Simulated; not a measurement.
# V6P2, PBE0: a self-consistent calculation at fixed positions

Program: an electronic-structure code (development build), plane waves with its own PAW datasets. The cell is a known structure type with other elements put in, at an estimated volume. It was generated, and needn't be a real material.

## Input

Lengths are in Å, energies in eV and positions fractional. Keys for the starting density, mixing and convergence are left out.

```yaml
crystal:
  lattice:
    - [4.813096, 0.0, 0.0]
    - [0.0, 4.813096, 0.0]
    - [0.0, 0.0, 4.813096]
  atoms:
    - { symbol: V, position: [0.25, 0.0, 0.5] }
    - { symbol: V, position: [0.5, 0.75, 0.0] }
    - { symbol: V, position: [0.75, 0.0, 0.5] }
    - { symbol: V, position: [0.5, 0.25, 0.0] }
    - { symbol: V, position: [0.0, 0.5, 0.75] }
    - { symbol: V, position: [0.0, 0.5, 0.25] }
    - { symbol: P, position: [0.0, 0.0, 0.0] }
    - { symbol: P, position: [0.5, 0.5, 0.5] }
kpoints:
  mp_grid: { grid: [2, 2, 2], shift: [0, 0, 0] }
magnetization:
  spin_polarized: false
scf:
  occupations: { method: fermi_dirac }
hamiltonian:
  pseudopotentials: { kind: paw }
  xc: pbe0
basis:
  ecutwfc: 420
```

## Result

The hybrid ran on the mesh above. Its free energy and density were then corrected to a 4×4×4 mesh, by adding the change that a PBE run showed between the two meshes.

- Free energy: -18983.7620 eV per cell, -2372.9703 eV per atom (its zero depends on the PAW datasets)
- Valence electrons: 88
- k-points at the start of the run: 4
- Spin: not polarised

Electrons near each atom are the smooth valence density's integral over a sphere (radii in Å: V 1.40, P 1.39). The spheres may overlap, only waves up to 11 Å⁻¹ are summed, and the values aren't ionic charges.

| Atom | Electrons |
|---|---|
| V 1 | 12.37 |
| V 2 | 12.37 |
| V 3 | 12.37 |
| V 4 | 12.37 |
| V 5 | 12.37 |
| V 6 | 12.37 |
| P 7 | 4.72 |
| P 8 | 4.72 |

Long-wave Fourier components of the smooth valence density, as the integral over the cell of the density times exp(-iG·r), in electrons:

| h k l | d, Å | Re | Im |
|---|---|---|---|
| 0 1 1 | 3.403 | -13.8 | 0.00 |
| 0 1 -1 | 3.403 | -13.8 | 0.00 |
| 1 0 1 | 3.403 | -13.8 | 0.00 |
| 1 0 -1 | 3.403 | -13.8 | 0.00 |
| 1 1 0 | 3.403 | -13.8 | 0.00 |
| 1 -1 0 | 3.403 | -13.8 | 0.00 |
| 0 0 2 | 2.406 | 15.9 | 0.00 |
| 0 2 0 | 2.406 | 15.9 | 0.00 |
| 2 0 0 | 2.406 | 15.9 | 0.00 |
| 0 1 2 | 2.152 | 24.3 | 0.00 |
| 0 1 -2 | 2.152 | 24.3 | 0.00 |
| 0 2 1 | 2.152 | -24.3 | 0.00 |
| 0 2 -1 | 2.152 | -24.3 | 0.00 |
| 1 0 2 | 2.152 | -24.3 | 0.00 |

This state isn't known to be the ground state.
